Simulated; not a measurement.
# Cu4Sn2Se6, PBE: a self-consistent calculation at fixed positions

Program: an electronic-structure code (development build), plane waves with its own PAW datasets. The cell is a known structure type with other elements put in, then strained and with its atoms displaced. It was generated, and needn't be a real material.

## Input

Lengths are in Å, energies in eV and positions fractional. Keys for the starting density, mixing and convergence are left out.

```yaml
crystal:
  lattice:
    - [7.056251, 0.113653, 0.255428]
    - [3.428559, -6.132118, 0.042188]
    - [1.998235, -0.056491, -6.17724]
  atoms:
    - { symbol: Cu, position: [0.898596, 0.165571, 0.502573] }
    - { symbol: Cu, position: [0.081282, 0.835188, 0.994058] }
    - { symbol: Cu, position: [0.263691, 0.507661, 0.476228] }
    - { symbol: Cu, position: [0.761677, 0.505688, 0.968759] }
    - { symbol: Sn, position: [0.636791, 0.838002, 0.452038] }
    - { symbol: Sn, position: [0.446751, 0.164777, 0.978707] }
    - { symbol: Se, position: [0.307884, 0.157163, 0.365773] }
    - { symbol: Se, position: [0.475601, 0.825082, 0.863916] }
    - { symbol: Se, position: [0.650693, 0.530302, 0.371812] }
    - { symbol: Se, position: [0.127147, 0.502395, 0.875824] }
    - { symbol: Se, position: [0.993217, 0.80886, 0.379724] }
    - { symbol: Se, position: [0.77761, 0.182814, 0.880502] }
kpoints:
  mp_grid: { grid: [3, 3, 3], shift: [0.5, 0.5, 0.5] }
magnetization:
  spin_polarized: false
scf:
  occupations: { method: fermi_dirac }
  lower_state_search: "off"
hamiltonian:
  pseudopotentials: { kind: paw }
  xc: pbe
basis:
  ecutwfc: 420
```

## Result

- Free energy: -71364.0165 eV per cell, -5947.0014 eV per atom (its zero depends on the PAW datasets)
- Energy extrapolated to zero smearing: -71364.0133 eV per cell
- Valence electrons: 200
- k-points at the start of the run: 14
- Spin: not polarised

Electrons near each atom are the smooth valence density's integral over a sphere (radii in Å: Cu 1.40, Sn 1.40, Se 1.40). The spheres may overlap, only waves up to 11 Å⁻¹ are summed, and the values aren't ionic charges.

| Atom | Electrons |
|---|---|
| Cu 1 | 18.44 |
| Cu 2 | 18.46 |
| Cu 3 | 18.55 |
| Cu 4 | 18.60 |
| Sn 5 | 12.66 |
| Sn 6 | 12.54 |
| Se 7 | 15.17 |
| Se 8 | 15.15 |
| Se 9 | 15.30 |
| Se 10 | 15.11 |
| Se 11 | 15.37 |
| Se 12 | 15.31 |

Long-wave Fourier components of the smooth valence density, as its integral over the cell times exp(-iG·r), in electrons:

| h k l | d, Å | Re | Im |
|---|---|---|---|
| 0 0 1 | 6.244 | 0.48 | -0.36 |
| 0 1 0 | 6.185 | -8.14 | 5.41 |
| 1 0 0 | 6.051 | 9.67 | 7.51 |
| 1 1 0 | 5.856 | 7.55 | 5.37 |
| 1 0 1 | 4.954 | -5.66 | 5.46 |
| 1 1 1 | 4.927 | 1.20 | -3.02 |
| 0 1 1 | 4.454 | 4.24 | 4.96 |
| 0 1 -1 | 4.336 | -5.32 | 8.34 |
| 1 0 -1 | 3.917 | 3.59 | 5.49 |
| 1 1 -1 | 3.823 | -3.51 | -11.1 |
| 1 -1 0 | 3.586 | -5.26 | -4.39 |
| 1 2 0 | 3.465 | 2.89 | 1.74 |
| 2 1 1 | 3.398 | -6.88 | -4.84 |
| 2 1 0 | 3.394 | 87.7 | 56.8 |

This state isn't known to be the ground state.
